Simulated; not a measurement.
# NaSn2As2, r2SCAN: a self-consistent calculation at fixed positions

Program: an electronic-structure code (development build), plane waves with its own PAW datasets. The cell is a known structure type with other elements put in, at an estimated volume, with no exact symmetry. It was generated, and needn't be a real material.

## Input

Lengths are in Å, energies in eV and positions fractional. Keys for the starting density, mixing and convergence are left out.

```yaml
crystal:
  lattice:
    - [4.00587614, 0.16862819, -0.08784153]
    - [-1.85690134, 3.46545785, 0.04247296]
    - [-2.155854, 1.09510104, 8.96843592]
  atoms:
    - { symbol: Na, position: [0.960267, 0.965169, 0.969186] }
    - { symbol: Sn, position: [0.254901, 0.803199, 0.600577] }
    - { symbol: Sn, position: [0.841628, 0.273268, 0.376571] }
    - { symbol: As, position: [0.368447, 0.668724, 0.22199] }
    - { symbol: As, position: [0.623473, 0.388931, 0.773828] }
kpoints:
  mp_grid: { grid: [5, 5, 2], shift: [0.0, 0.5, 0.0] }
magnetization:
  spin_polarized: false
scf:
  occupations: { method: fermi_dirac }
  lower_state_search: "off"
hamiltonian:
  pseudopotentials: { kind: paw }
  xc: r2scan
basis:
  ecutwfc: 500
```

## Result

- Free energy: -23295.9194 eV per cell, -4659.1839 eV per atom (its zero depends on the PAW datasets)
- Energy extrapolated to zero smearing: -23295.8939 eV per cell
- Valence electrons: 67
- k-points at the start of the run: 26
- Spin: not polarised

Electrons near each atom are the smooth valence density's integral over a sphere (radii in Å: Na 1.40, Sn 1.40, As 1.40). The spheres may overlap, only waves up to 11 Å⁻¹ are summed, and the values aren't ionic charges.

| Atom | Electrons |
|---|---|
| Na 1 | 8.29 |
| Sn 2 | 12.20 |
| Sn 3 | 12.26 |
| As 4 | 14.06 |
| As 5 | 14.05 |

Long-wave Fourier components of the smooth valence density, as the integral over the cell of the density times exp(-iG·r), in electrons:

| h k l | d, Å | Re | Im |
|---|---|---|---|
| 0 0 1 | 8.918 | -6.72 | 0.30 |
| 0 0 2 | 4.459 | -12.9 | 2.75 |
| 1 0 0 | 3.558 | -3.94 | -0.14 |
| 1 0 -1 | 3.519 | 6.07 | 6.07 |
| 0 1 0 | 3.509 | -5.40 | 3.66 |
| 0 1 1 | 3.424 | 7.85 | 2.58 |
| 1 -1 -1 | 3.350 | -5.90 | -6.42 |
| 1 -1 0 | 3.230 | -11.5 | 0.70 |
| 0 1 -1 | 3.127 | -1.67 | 0.69 |
| 1 0 1 | 3.125 | -4.16 | 0.64 |
| 1 -1 -2 | 3.050 | 5.18 | -3.79 |
| 1 0 -2 | 3.048 | 39.6 | -8.00 |
| 0 0 3 | 2.973 | 4.16 | 4.99 |
| 0 1 2 | 2.955 | 38.1 | -0.40 |

This state isn't known to be the ground state.
